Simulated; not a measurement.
# Rh5Y, r2SCAN: a self-consistent calculation at fixed positions

Program: an electronic-structure code (development build), plane waves with its own PAW datasets. The cell is disordered. It was generated, and needn't be a real material.

## Input

Lengths are in Å, energies in eV and positions fractional. Keys for the starting density, mixing and convergence are left out.

```yaml
crystal:
  lattice:
    - [4.956704, -0.036282, -1.546352]
    - [-0.495849, 4.651058, 0.617851]
    - [0.058846, 0.282728, 4.354565]
  atoms:
    - { symbol: Rh, position: [0.178504, 0.692179, 0.464234] }
    - { symbol: Rh, position: [0.747582, 0.369946, 0.654556] }
    - { symbol: "Y", position: [0.52962, 0.76083, 0.08962] }
    - { symbol: Rh, position: [0.900848, 0.877149, 0.743366] }
    - { symbol: Rh, position: [0.279321, 0.257975, 0.871324] }
    - { symbol: Rh, position: [0.053083, 0.197766, 0.303551] }
kpoints:
  mp_grid: { grid: [4, 4, 4], shift: [0.5, 0.5, 0.0] }
magnetization:
  spin_polarized: false
scf:
  occupations: { method: cold, width: 0.0208 }
  lower_state_search: "off"
hamiltonian:
  pseudopotentials: { kind: paw }
  xc: r2scan
basis:
  ecutwfc: 500
```

## Result

- Free energy: -35934.9066 eV per cell, -5989.1511 eV per atom (its zero depends on the PAW datasets)
- Energy extrapolated to zero smearing: -35934.9064 eV per cell
- Valence electrons: 96
- k-points at the start of the run: 32
- Spin: not polarised

Electrons near each atom are the smooth valence density's integral over a sphere (radii in Å: Rh 1.40, Y 1.40). The spheres may overlap, only waves up to 11 Å⁻¹ are summed, and the values aren't ionic charges.

| Atom | Electrons |
|---|---|
| Rh 1 | 16.56 |
| Rh 2 | 16.32 |
| Y 3 | 9.08 |
| Rh 4 | 16.65 |
| Rh 5 | 16.63 |
| Rh 6 | 16.54 |

Long-wave Fourier components of the smooth valence density, as its integral over the cell times exp(-iG·r), in electrons:

| h k l | d, Å | Re | Im |
|---|---|---|---|
| 1 0 0 | 4.954 | 20.3 | -7.42 |
| 0 1 0 | 4.607 | -0.20 | -6.73 |
| 0 0 1 | 4.130 | -10.1 | 14.4 |
| 1 0 -1 | 3.687 | -2.04 | -1.85 |
| 1 -1 0 | 3.550 | 11.3 | 2.87 |
| 0 1 1 | 3.353 | 9.33 | -7.09 |
| 1 -1 -1 | 3.238 | 0.67 | -1.97 |
| 1 1 0 | 3.222 | 5.64 | -2.38 |
| 0 1 -1 | 2.857 | 4.02 | -3.85 |
| 1 0 1 | 2.826 | -24.8 | -2.83 |
| 1 1 -1 | 2.618 | -2.30 | -2.38 |
| 2 0 0 | 2.477 | -9.19 | -2.55 |
| 1 1 1 | 2.469 | -30.7 | -2.32 |
| 2 0 -1 | 2.426 | 22.8 | 26.5 |

This state isn't known to be the ground state.
